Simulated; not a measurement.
# Se6Al4, PBE: a self-consistent calculation at fixed positions

Program: an electronic-structure code (development build), plane waves with its own PAW datasets. The cell matches entry 2310488 of the Crystallography Open Database, at 0.974 times its volume per atom.

## Input

Lengths are in Å, energies in eV and positions fractional. Keys for the starting density, mixing and convergence are left out.

```yaml
crystal:
  lattice:
    - [0.0, 6.671308, 0.0]
    - [5.78907, -3.335654, 0.0]
    - [3.748046, 0.0, -6.213218]
  atoms:
    - { symbol: Se, position: [0.75, 0.3334, 0.0] }
    - { symbol: Se, position: [0.5834, 0.3334, 0.5] }
    - { symbol: Se, position: [0.0833, 0.0, 0.0] }
    - { symbol: Se, position: [0.9167, 0.0, 0.5] }
    - { symbol: Se, position: [0.4166, 0.6666, 0.0] }
    - { symbol: Se, position: [0.25, 0.6666, 0.5] }
    - { symbol: Al, position: [0.4583, 0.0832, 0.875] }
    - { symbol: Al, position: [0.6249, 0.0832, 0.375] }
    - { symbol: Al, position: [0.125, 0.4166, 0.875] }
    - { symbol: Al, position: [0.2916, 0.4166, 0.375] }
kpoints:
  mp_grid: { grid: [3, 4, 3], shift: [0.5, 0.5, 0.5] }
magnetization:
  spin_polarized: false
scf:
  occupations: { method: fermi_dirac, width: 0.0266 }
  lower_state_search: "off"
hamiltonian:
  pseudopotentials: { kind: paw }
  xc: pbe
basis:
  ecutwfc: 420
```

## Result

- Free energy: -34972.1213 eV per cell, -3497.2121 eV per atom (its zero depends on the PAW datasets)
- Energy extrapolated to zero smearing: -34972.1213 eV per cell
- Valence electrons: 108
- k-points at the start of the run: 18
- Spin: not polarised

Electrons near each atom are the smooth valence density's integral over a sphere (radii in Å: Se 1.40, Al 1.40). The spheres may overlap, only waves up to 11 Å⁻¹ are summed, and the values aren't ionic charges.

| Atom | Electrons |
|---|---|
| Se 1 | 15.30 |
| Se 2 | 15.30 |
| Se 3 | 15.14 |
| Se 4 | 15.14 |
| Se 5 | 15.30 |
| Se 6 | 15.30 |
| Al 7 | 2.40 |
| Al 8 | 2.40 |
| Al 9 | 2.39 |
| Al 10 | 2.39 |

Long-wave Fourier components of the smooth valence density, as its integral over the cell times exp(-iG·r), in electrons:

| h k l | d, Å | Re | Im |
|---|---|---|---|
| 1 0 0 | 5.535 | -1.83 | -2.13 |
| 1 -1 0 | 5.535 | -1.83 | 2.13 |
| 0 1 0 | 4.957 | 0.28 | -3.07 |
| 1 -1 -1 | 4.893 | -1.46 | -0.20 |
| 1 0 1 | 4.893 | 1.46 | -0.20 |
| 1 0 -1 | 3.644 | -0.04 | -0.84 |
| 1 -1 1 | 3.644 | 0.04 | -0.84 |
| 0 1 2 | 3.598 | 1.60 | -0.02 |
| 1 1 1 | 3.340 | -0.02 | -36.4 |
| 1 -2 -1 | 3.340 | 0.02 | -36.4 |
| 2 -1 0 | 3.336 | 36.4 | 0.00 |
| 1 0 2 | 3.120 | 0.45 | -0.56 |
| 1 -1 -2 | 3.120 | 0.45 | 0.56 |
| 0 0 2 | 3.107 | 67.2 | 2.23 |

This state isn't known to be the ground state.
